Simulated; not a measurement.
# Pt2Eu3Mg2P4, PBE: a self-consistent calculation at fixed positions

Program: an electronic-structure code (development build), plane waves with its own PAW datasets. The cell is a known structure type with other elements put in, then strained and with its atoms displaced. It was generated, and needn't be a real material.

## Input

Lengths are in Å, energies in eV and positions fractional. Keys for the starting density, mixing and convergence are left out.

```yaml
crystal:
  lattice:
    - [4.398989, 0.037738, -0.007053]
    - [-2.166812, 3.651791, -0.022884]
    - [-0.025851, -0.11177, 14.915184]
  atoms:
    - { symbol: Pt, position: [0.325605, 0.624576, 0.12275] }
    - { symbol: Pt, position: [0.65894, 0.288048, 0.848741] }
    - { symbol: Eu, position: [0.024917, 0.046691, 0.007182] }
    - { symbol: Mg, position: [0.359349, 0.638342, 0.56342] }
    - { symbol: Mg, position: [0.664361, 0.331537, 0.452741] }
    - { symbol: Eu, position: [0.031923, 0.033782, 0.262015] }
    - { symbol: Eu, position: [0.028108, 0.958886, 0.737128] }
    - { symbol: P, position: [0.290281, 0.68212, 0.848816] }
    - { symbol: P, position: [0.738273, 0.351813, 0.145186] }
    - { symbol: P, position: [0.361241, 0.688491, 0.401325] }
    - { symbol: P, position: [0.590895, 0.28384, 0.607308] }
kpoints:
  mp_grid: { grid: [5, 5, 2], shift: [0.0, 0.5, 0.0] }
magnetization:
  spin_polarized: false
scf:
  occupations: { method: fermi_dirac }
  lower_state_search: "off"
hamiltonian:
  pseudopotentials: { kind: paw }
  xc: pbe
basis:
  ecutwfc: 420
```

## Result

- Free energy: -58206.3867 eV per cell, -5291.4897 eV per atom (its zero depends on the PAW datasets)
- Energy extrapolated to zero smearing: -58205.0934 eV per cell
- Valence electrons: 127
- k-points at the start of the run: 26
- Spin: not polarised

Electrons near each atom are the smooth valence density's integral over a sphere (radii in Å: Pt 1.40, Eu 1.40, Mg 1.40, P 1.39). The spheres may overlap, only waves up to 11 Å⁻¹ are summed, and the values aren't ionic charges.

| Atom | Electrons |
|---|---|
| Pt 1 | 17.16 |
| Pt 2 | 17.17 |
| Eu 3 | 14.74 |
| Mg 4 | 9.28 |
| Mg 5 | 9.22 |
| Eu 6 | 14.70 |
| Eu 7 | 14.82 |
| P 8 | 4.87 |
| P 9 | 4.76 |
| P 10 | 4.57 |
| P 11 | 4.70 |

Long-wave Fourier components of the smooth valence density, as its integral over the cell times exp(-iG·r), in electrons:

| h k l | d, Å | Re | Im |
|---|---|---|---|
| 0 0 1 | 14.914 | 16.4 | 2.57 |
| 0 0 2 | 7.457 | -5.71 | -4.05 |
| 0 0 3 | 4.971 | -17.4 | -7.79 |
| 1 0 0 | 3.802 | 6.98 | -6.72 |
| 1 -1 0 | 3.744 | 8.70 | 0.47 |
| 0 0 4 | 3.728 | 3.78 | -10.9 |
| 1 0 -1 | 3.693 | 23.1 | 0.05 |
| 1 0 1 | 3.675 | 1.50 | -7.10 |
| 0 1 0 | 3.670 | 7.69 | -6.92 |
| 1 -1 1 | 3.636 | 22.2 | -0.71 |
| 1 -1 -1 | 3.627 | -10.4 | 9.96 |
| 0 1 -1 | 3.576 | 2.54 | -5.86 |
| 0 1 1 | 3.552 | 14.7 | 0.06 |
| 1 0 -2 | 3.401 | 5.44 | 0.17 |

This state isn't known to be the ground state.
